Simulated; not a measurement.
# Cr4Ga2O8, LDA: a self-consistent calculation at fixed positions

Program: an electronic-structure code (development build), plane waves with its own PAW datasets. The cell is a known structure type with other elements put in, then strained and with its atoms displaced. It was generated, and needn't be a real material.

## Input

Lengths are in Å, energies in eV and positions fractional. Keys for the starting density, mixing and convergence are left out.

```yaml
crystal:
  lattice:
    - [-2.693931, -0.015505, 4.743748]
    - [2.935198, -0.067187, 4.887241]
    - [2.763951, 5.735585, 0.023583]
  atoms:
    - { symbol: Cr, position: [0.462604, 0.544661, 0.219323] }
    - { symbol: Cr, position: [0.777525, 0.791218, 0.231083] }
    - { symbol: Cr, position: [0.572358, 0.475507, 0.792873] }
    - { symbol: Cr, position: [0.217178, 0.259292, 0.737929] }
    - { symbol: Ga, position: [0.158766, 0.101069, 0.271849] }
    - { symbol: Ga, position: [0.87099, 0.890333, 0.723614] }
    - { symbol: O, position: [0.332571, 0.148265, 0.06238] }
    - { symbol: O, position: [0.158206, 0.314609, 0.403083] }
    - { symbol: O, position: [0.262937, 0.806375, 0.38026] }
    - { symbol: O, position: [0.755358, 0.263111, 0.072574] }
    - { symbol: O, position: [0.669781, 0.891321, 0.872008] }
    - { symbol: O, position: [0.852077, 0.688585, 0.589214] }
    - { symbol: O, position: [0.775511, 0.194078, 0.584123] }
    - { symbol: O, position: [0.189606, 0.756311, 0.934477] }
kpoints:
  mp_grid: { grid: [4, 4, 3], shift: [0.5, 0.5, 0.5] }
magnetization:
  spin_polarized: false
scf:
  occupations: { method: fermi_dirac }
  lower_state_search: "off"
hamiltonian:
  pseudopotentials: { kind: paw }
  xc: lda
basis:
  ecutwfc: 420
```

## Result

- Free energy: -25133.8562 eV per cell, -1795.2754 eV per atom (its zero depends on the PAW datasets)
- Energy extrapolated to zero smearing: -25133.5598 eV per cell
- Valence electrons: 130
- k-points at the start of the run: 24
- Spin: not polarised

Electrons near each atom are the smooth valence density's integral over a sphere (radii in Å: Cr 1.40, Ga 1.40, O 0.95). The spheres may overlap, only waves up to 11 Å⁻¹ are summed, and the values aren't ionic charges.

| Atom | Electrons |
|---|---|
| Cr 1 | 13.74 |
| Cr 2 | 13.15 |
| Cr 3 | 13.78 |
| Cr 4 | 13.56 |
| Ga 5 | 15.86 |
| Ga 6 | 17.02 |
| O 7 | 5.69 |
| O 8 | 5.80 |
| O 9 | 6.07 |
| O 10 | 5.78 |
| O 11 | 5.83 |
| O 12 | 5.82 |
| O 13 | 5.86 |
| O 14 | 5.85 |

Long-wave Fourier components of the smooth valence density, as its integral over the cell times exp(-iG·r), in electrons:

| h k l | d, Å | Re | Im |
|---|---|---|---|
| 0 0 1 | 5.760 | 3.56 | 0.27 |
| 1 1 0 | 4.810 | 0.41 | 0.94 |
| 0 1 0 | 4.599 | 3.55 | 0.70 |
| 0 1 1 | 4.521 | 5.01 | -1.06 |
| 1 0 0 | 4.403 | -0.44 | 1.35 |
| 1 0 -1 | 4.383 | -0.90 | -2.02 |
| 1 1 -1 | 3.722 | 22.8 | 3.79 |
| 1 1 1 | 3.663 | -11.2 | -0.75 |
| 0 1 -1 | 3.073 | -5.63 | 2.72 |
| 0 1 2 | 3.003 | -4.52 | -4.81 |
| 1 0 1 | 2.996 | -24.0 | 4.18 |
| 1 0 -2 | 2.977 | -13.3 | 1.70 |
| 0 0 2 | 2.880 | -36.4 | -0.91 |
| 1 -1 -1 | 2.812 | -3.32 | -4.23 |

This state isn't known to be the ground state.
